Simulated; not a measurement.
# FeAu2S4, PBEsol +U with spin-orbit coupling: a self-consistent calculation at fixed positions

Program: an electronic-structure code (development build), plane waves with its own PAW datasets. The cell is a known structure type with other elements put in, at an estimated volume. It was generated, and needn't be a real material.

## Input

Lengths are in Å, energies in eV and positions fractional. Keys for the starting density, mixing and convergence are left out.

```yaml
crystal:
  lattice:
    - [3.664793, 0.0, 0.0]
    - [-1.832396, 3.173807, 0.0]
    - [0.0, 0.0, 12.09161]
  atoms:
    - { symbol: Fe, position: [0.0, 0.0, 0.5], spin: 4, spin_axis: [0.0, 0.0, 1.0] }
    - { symbol: Au, position: [0.3333, 0.6667, 0.2092] }
    - { symbol: Au, position: [0.6667, 0.3333, 0.7908] }
    - { symbol: S, position: [0.3333, 0.6667, 0.8694] }
    - { symbol: S, position: [0.6667, 0.3333, 0.1306] }
    - { symbol: S, position: [0.3333, 0.6667, 0.3927] }
    - { symbol: S, position: [0.6667, 0.3333, 0.6073] }
kpoints:
  mp_grid: { grid: [6, 6, 2], shift: [0.0, 0.0, 0.0] }
magnetization:
  noncollinear: true
  spin_orbit: true
scf:
  occupations: { method: cold, width: 0.0762 }
hamiltonian:
  pseudopotentials: { kind: paw_fr }
  xc: pbesol
  hubbard:
    projectors: all-electron-ortho-atomic
    sites: [{ species: Fe, l: d, u_eff: 1.75 }]
basis:
  ecutwfc: 420
```

## Result

- Free energy: -34074.1098 eV per cell, -4867.7300 eV per atom (its zero depends on the PAW datasets)
- Energy extrapolated to zero smearing: -34074.1106 eV per cell
- Valence electrons: 78
- k-points at the start of the run: 26
- Spin: spinor wavefunctions
- Total spin moment of the cell: about (0.0, 0.0, 3.0) μB

Electrons near each atom are the smooth valence density's integral over a sphere (radii in Å: Fe 1.40, Au 1.40, S 1.32). The spheres may overlap, only waves up to 11 Å⁻¹ are summed, and the values aren't ionic charges. The spin moments are the program's own, under a smooth weight round each atom that overlaps its neighbours', so an atom can show some of a neighbour's spin and they needn't add up to the total.

| Atom | Electrons | Spin moment (x, y, z), μB |
|---|---|---|
| Fe 1 | 15.32 | 0.00, 0.00, 3.06 |
| Au 2 | 18.21 | 0.00, 0.00, -0.07 |
| Au 3 | 18.21 | 0.00, 0.00, -0.07 |
| S 4 | 5.48 | 0.00, 0.00, -0.07 |
| S 5 | 5.48 | 0.00, 0.00, -0.07 |
| S 6 | 5.47 | 0.00, 0.00, 0.04 |
| S 7 | 5.47 | 0.00, 0.00, 0.04 |

Eigenvalues of the Hubbard occupation matrices (spin and orbital together):

- Fe 1 3d: 0.07 0.08 0.32 0.33 0.77 0.93 0.93 0.99 0.99 0.99

Long-wave Fourier components of the smooth valence density, as its integral over the cell times exp(-iG·r), in electrons:

| h k l | d, Å | Re | Im |
|---|---|---|---|
| 0 0 1 | 12.092 | -7.39 | 0.00 |
| 0 0 2 | 6.046 | -13.0 | 0.00 |
| 0 0 3 | 4.030 | -35.2 | 0.00 |
| 0 1 0 | 3.174 | -6.10 | 0.00 |
| 1 0 0 | 3.174 | -6.10 | 0.00 |
| 1 -1 0 | 3.174 | -6.12 | 0.00 |
| 0 1 1 | 3.070 | 5.14 | 0.00 |
| 0 1 -1 | 3.070 | -33.5 | 0.00 |
| 1 0 1 | 3.070 | -33.5 | 0.00 |
| 1 0 -1 | 3.070 | 5.14 | 0.00 |
| 1 -1 1 | 3.070 | 5.13 | 0.00 |
| 1 -1 -1 | 3.070 | -33.5 | 0.00 |
| 0 0 4 | 3.023 | 13.7 | 0.00 |
| 0 1 2 | 2.810 | 21.6 | 0.00 |

This state isn't known to be the ground state.
